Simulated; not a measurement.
# Sb2Cd2Br2S4, RPBE: a self-consistent calculation at fixed positions

Program: an electronic-structure code (development build), plane waves with its own PAW datasets. The cell is a slab in vacuum. It was generated, and needn't be a real material.

## Input

Lengths are in Å, energies in eV and positions fractional. Keys for the starting density, mixing and convergence are left out.

```yaml
crystal:
  lattice:
    - [8.996163, 0.0, 0.0]
    - [0.039928, -9.776703, 0.0]
    - [0.0, 0.0, 10.952044]
  atoms:
    - { symbol: Sb, position: [0.475495, 0.291028, 0.091525] }
    - { symbol: Sb, position: [0.223855, 0.681988, 0.168662] }
    - { symbol: Cd, position: [0.868798, 0.012259, 0.130206] }
    - { symbol: Cd, position: [0.82323, 0.528485, 0.124] }
    - { symbol: Br, position: [0.566628, 0.899583, 0.124025] }
    - { symbol: Br, position: [0.155784, 0.07177, 0.116378] }
    - { symbol: S, position: [0.565002, 0.556225, 0.161503] }
    - { symbol: S, position: [0.168609, 0.434349, 0.106746] }
    - { symbol: S, position: [0.758579, 0.270451, 0.054289] }
    - { symbol: S, position: [0.936731, 0.719825, 0.196386] }
kpoints:
  mp_grid: { grid: [2, 2, 1], shift: [0.0, 0.0, 0.0] }
magnetization:
  spin_polarized: false
scf:
  occupations: { method: gaussian, width: 0.0295 }
  lower_state_search: "off"
hamiltonian:
  pseudopotentials: { kind: paw }
  xc: rpbe
basis:
  ecutwfc: 420
```

## Result

- Free energy: -38713.8904 eV per cell, -3871.3890 eV per atom (its zero depends on the PAW datasets)
- Energy extrapolated to zero smearing: -38713.8904 eV per cell
- Valence electrons: 108
- k-points at the start of the run: 4
- Spin: not polarised

Electrons near each atom are the smooth valence density's integral over a sphere (radii in Å: Sb 1.40, Cd 1.40, Br 1.40, S 1.32). The spheres may overlap, only waves up to 11 Å⁻¹ are summed, and the values aren't ionic charges.

| Atom | Electrons |
|---|---|
| Sb 1 | 12.70 |
| Sb 2 | 12.76 |
| Cd 3 | 18.44 |
| Cd 4 | 18.82 |
| Br 5 | 5.97 |
| Br 6 | 6.01 |
| S 7 | 5.16 |
| S 8 | 5.07 |
| S 9 | 5.16 |
| S 10 | 5.29 |

Long-wave Fourier components of the smooth valence density, as the integral over the cell of the density times exp(-iG·r), in electrons:

| h k l | d, Å | Re | Im |
|---|---|---|---|
| 0 0 1 | 10.952 | 69.9 | -72.2 |
| 0 1 0 | 9.777 | -10.1 | 1.79 |
| 1 0 0 | 8.996 | 10.5 | 17.4 |
| 0 1 1 | 7.293 | 3.37 | 0.43 |
| 0 1 -1 | 7.293 | -14.6 | -14.1 |
| 1 0 1 | 6.952 | 14.1 | 3.87 |
| 1 0 -1 | 6.952 | -5.54 | 23.8 |
| 1 1 0 | 6.633 | 11.3 | 13.4 |
| 1 -1 0 | 6.607 | 1.61 | -10.0 |
| 1 1 1 | 5.674 | 16.1 | -0.06 |
| 1 1 -1 | 5.674 | -2.85 | 15.8 |
| 1 -1 1 | 5.657 | -3.81 | -8.57 |
| 1 -1 -1 | 5.657 | 7.29 | -6.08 |
| 0 0 2 | 5.476 | -2.71 | -82.0 |

This state isn't known to be the ground state.
